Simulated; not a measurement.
# Ir4Er2, PBE: a self-consistent calculation at fixed positions

Program: an electronic-structure code (development build), plane waves with its own PAW datasets. The cell is strained, with displaced atoms. It was generated, and needn't be a real material.

## Input

Lengths are in Å, energies in eV and positions fractional. Keys for the starting density, mixing and convergence are left out.

```yaml
crystal:
  lattice:
    - [-0.015266, 3.781107, 3.814813]
    - [3.793822, -0.018593, 3.818141]
    - [3.781475, 3.772088, -0.006247]
  atoms:
    - { symbol: Ir, position: [0.625968, 0.630506, 0.629436] }
    - { symbol: Ir, position: [0.158651, 0.610171, 0.619568] }
    - { symbol: Ir, position: [0.623701, 0.671499, 0.08994] }
    - { symbol: Ir, position: [0.594773, 0.13927, 0.588173] }
    - { symbol: Er, position: [0.976119, 0.01141, 0.010186] }
    - { symbol: Er, position: [0.25836, 0.228159, 0.262878] }
kpoints:
  mp_grid: { grid: [4, 4, 4], shift: [0.0, 0.5, 0.5] }
magnetization:
  spin_polarized: false
scf:
  occupations: { method: fermi_dirac }
  lower_state_search: "off"
hamiltonian:
  pseudopotentials: { kind: paw }
  xc: pbe
basis:
  ecutwfc: 420
```

## Result

- Free energy: -71916.9809 eV per cell, -11986.1635 eV per atom (its zero depends on the PAW datasets)
- Energy extrapolated to zero smearing: -71916.3899 eV per cell
- Valence electrons: 112
- k-points at the start of the run: 32
- Spin: not polarised

Electrons near each atom are the smooth valence density's integral over a sphere (radii in Å: Ir 1.40, Er 1.40). The spheres may overlap, only waves up to 11 Å⁻¹ are summed, and the values aren't ionic charges.

| Atom | Electrons |
|---|---|
| Ir 1 | 16.11 |
| Ir 2 | 16.11 |
| Ir 3 | 16.08 |
| Ir 4 | 16.17 |
| Er 5 | 20.08 |
| Er 6 | 20.11 |

Long-wave Fourier components of the smooth valence density, as its integral over the cell times exp(-iG·r), in electrons:

| h k l | d, Å | Re | Im |
|---|---|---|---|
| 0 1 0 | 4.401 | 3.24 | 0.66 |
| 1 0 0 | 4.396 | -5.74 | -0.14 |
| 0 0 1 | 4.382 | -2.43 | -0.47 |
| 1 1 1 | 4.373 | 1.93 | -2.31 |
| 1 1 0 | 3.820 | -3.68 | 0.25 |
| 0 1 1 | 3.795 | -0.19 | -3.22 |
| 1 0 1 | 3.786 | 4.01 | 4.21 |
| 1 0 -1 | 2.693 | 27.0 | 7.15 |
| 0 1 -1 | 2.692 | 28.1 | 10.5 |
| 1 2 1 | 2.691 | 26.4 | -3.09 |
| 1 -1 0 | 2.690 | 26.5 | 3.51 |
| 2 1 1 | 2.686 | 25.8 | 8.72 |
| 1 1 2 | 2.671 | 25.3 | 2.00 |
| 1 2 0 | 2.303 | 21.5 | 18.0 |

This state isn't known to be the ground state.
